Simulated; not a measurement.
# Mn2Fe4O8, PBE: a self-consistent calculation at fixed positions

Program: an electronic-structure code (development build), plane waves with its own PAW datasets. The cell is disordered. It was generated, and needn't be a real material.

## Input

Lengths are in Å, energies in eV and positions fractional. Keys for the starting density, mixing and convergence are left out.

```yaml
crystal:
  lattice:
    - [5.428158, -0.053969, -1.075477]
    - [0.15096, 5.890296, -0.182544]
    - [-0.697945, 0.3563, 5.294963]
  atoms:
    - { symbol: Mn, position: [0.739751, 0.343267, 0.562399] }
    - { symbol: Mn, position: [0.204436, 0.101349, 0.761413] }
    - { symbol: Fe, position: [0.022949, 0.489857, 0.178881] }
    - { symbol: Fe, position: [0.52189, 0.413086, 0.030354] }
    - { symbol: Fe, position: [0.367123, 0.80085, 0.393739] }
    - { symbol: Fe, position: [0.853212, 0.776069, 0.709165] }
    - { symbol: O, position: [0.012556, 0.126127, 0.316992] }
    - { symbol: O, position: [0.894659, 0.155939, 0.964888] }
    - { symbol: O, position: [0.967441, 0.876024, 0.127316] }
    - { symbol: O, position: [0.349482, 0.182096, 0.409602] }
    - { symbol: O, position: [0.398403, 0.777067, 0.983214] }
    - { symbol: O, position: [0.3108, 0.448313, 0.590717] }
    - { symbol: O, position: [0.626096, 0.977332, 0.937129] }
    - { symbol: O, position: [0.714734, 0.846228, 0.267009] }
kpoints:
  mp_grid: { grid: [4, 3, 4], shift: [0.5, 0.5, 0.0] }
magnetization:
  spin_polarized: false
scf:
  occupations: { method: fermi_dirac }
  lower_state_search: "off"
hamiltonian:
  pseudopotentials: { kind: paw }
  xc: pbe
basis:
  ecutwfc: 420
```

## Result

- Free energy: -30220.8630 eV per cell, -2158.6331 eV per atom (its zero depends on the PAW datasets)
- Energy extrapolated to zero smearing: -30220.3522 eV per cell
- Valence electrons: 142
- k-points at the start of the run: 24
- Spin: not polarised

Electrons near each atom are the smooth valence density's integral over a sphere (radii in Å: Mn 1.40, Fe 1.40, O 0.95). The spheres may overlap, only waves up to 11 Å⁻¹ are summed, and the values aren't ionic charges.

| Atom | Electrons |
|---|---|
| Mn 1 | 13.96 |
| Mn 2 | 14.11 |
| Fe 3 | 15.18 |
| Fe 4 | 15.10 |
| Fe 5 | 15.18 |
| Fe 6 | 15.17 |
| O 7 | 5.42 |
| O 8 | 5.46 |
| O 9 | 5.46 |
| O 10 | 5.40 |
| O 11 | 5.40 |
| O 12 | 5.41 |
| O 13 | 5.39 |
| O 14 | 5.38 |

Long-wave Fourier components of the smooth valence density, as the integral over the cell of the density times exp(-iG·r), in electrons:

| h k l | d, Å | Re | Im |
|---|---|---|---|
| 0 1 0 | 5.889 | 0.79 | -0.19 |
| 1 0 0 | 5.239 | 2.26 | 1.68 |
| 0 0 1 | 5.065 | 1.55 | -2.76 |
| 1 0 -1 | 4.421 | 7.68 | 5.37 |
| 1 1 0 | 3.981 | 2.37 | -7.65 |
| 0 1 1 | 3.922 | 3.42 | 9.49 |
| 1 -1 0 | 3.850 | 6.99 | -4.60 |
| 0 1 -1 | 3.764 | -8.20 | -11.5 |
| 1 -1 -1 | 3.549 | -7.01 | -16.7 |
| 1 1 -1 | 3.522 | 3.52 | 13.0 |
| 1 0 1 | 3.168 | -5.20 | 4.19 |
| 0 2 0 | 2.944 | -6.72 | 23.3 |
| 1 1 1 | 2.845 | -0.26 | 9.77 |
| 1 -1 1 | 2.737 | 22.1 | 23.4 |

This state isn't known to be the ground state. Spin polarisation was switched off, and a magnetic state may lie much lower.
